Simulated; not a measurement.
# CrRbF6, r2SCAN: a self-consistent calculation at fixed positions

Program: an electronic-structure code (development build), plane waves with its own PAW datasets. The cell is a crystal's, with a point defect. It was generated, and needn't be a real material.

## Input

Lengths are in Å, energies in eV and positions fractional. Keys for the starting density, mixing and convergence are left out.

```yaml
crystal:
  lattice:
    - [0.01632, 4.355521, 4.317958]
    - [4.345573, 0.013453, 4.320825]
    - [4.323782, 4.336597, 0.035244]
  atoms:
    - { symbol: Cr, position: [0.004539, 0.014926, 0.961312] }
    - { symbol: Rb, position: [0.254507, 0.221138, 0.264505] }
    - { symbol: F, position: [0.733813, 0.299279, 0.174502] }
    - { symbol: F, position: [0.203, 0.768319, 0.222002] }
    - { symbol: F, position: [0.206506, 0.811698, 0.793759] }
    - { symbol: F, position: [0.793247, 0.191516, 0.788485] }
    - { symbol: F, position: [0.25064, 0.202287, 0.771845] }
    - { symbol: F, position: [0.752925, 0.81134, 0.25693] }
kpoints:
  mp_grid: { grid: [4, 4, 4], shift: [0.0, 0.0, 0.0] }
magnetization:
  spin_polarized: false
scf:
  occupations: { method: fermi_dirac }
  lower_state_search: "off"
hamiltonian:
  pseudopotentials: { kind: paw }
  xc: r2scan
basis:
  ecutwfc: 500
```

## Result

- Free energy: -11520.2854 eV per cell, -1440.0357 eV per atom (its zero depends on the PAW datasets)
- Energy extrapolated to zero smearing: -11520.1542 eV per cell
- Valence electrons: 65
- k-points at the start of the run: 36
- Spin: not polarised

Electrons near each atom are the smooth valence density's integral over a sphere (radii in Å: Cr 1.40, Rb 1.40, F 0.96). The spheres may overlap, only waves up to 11 Å⁻¹ are summed, and the values aren't ionic charges.

| Atom | Electrons |
|---|---|
| Cr 1 | 15.37 |
| Rb 2 | 7.45 |
| F 3 | 6.60 |
| F 4 | 6.62 |
| F 5 | 6.79 |
| F 6 | 6.73 |
| F 7 | 6.64 |
| F 8 | 6.62 |

Long-wave Fourier components of the smooth valence density, as its integral over the cell times exp(-iG·r), in electrons:

| h k l | d, Å | Re | Im |
|---|---|---|---|
| 1 1 1 | 5.016 | 22.1 | 7.03 |
| 0 1 0 | 4.995 | 20.3 | -7.35 |
| 1 0 0 | 4.991 | 15.9 | -6.36 |
| 0 0 1 | 4.962 | 18.4 | -3.66 |
| 1 0 1 | 4.339 | 17.7 | 5.39 |
| 0 1 1 | 4.326 | 18.0 | 3.43 |
| 1 1 0 | 4.302 | 17.8 | -1.88 |
| 2 1 1 | 3.066 | 4.23 | 2.88 |
| 1 -1 0 | 3.066 | 4.88 | -4.50 |
| 1 2 1 | 3.064 | 5.96 | 9.57 |
| 1 1 2 | 3.062 | 5.01 | -0.42 |
| 0 1 -1 | 3.043 | 2.10 | -8.40 |
| 1 0 -1 | 3.037 | 3.16 | -3.41 |
| 2 1 2 | 2.620 | 8.96 | -0.59 |

This state isn't known to be the ground state.
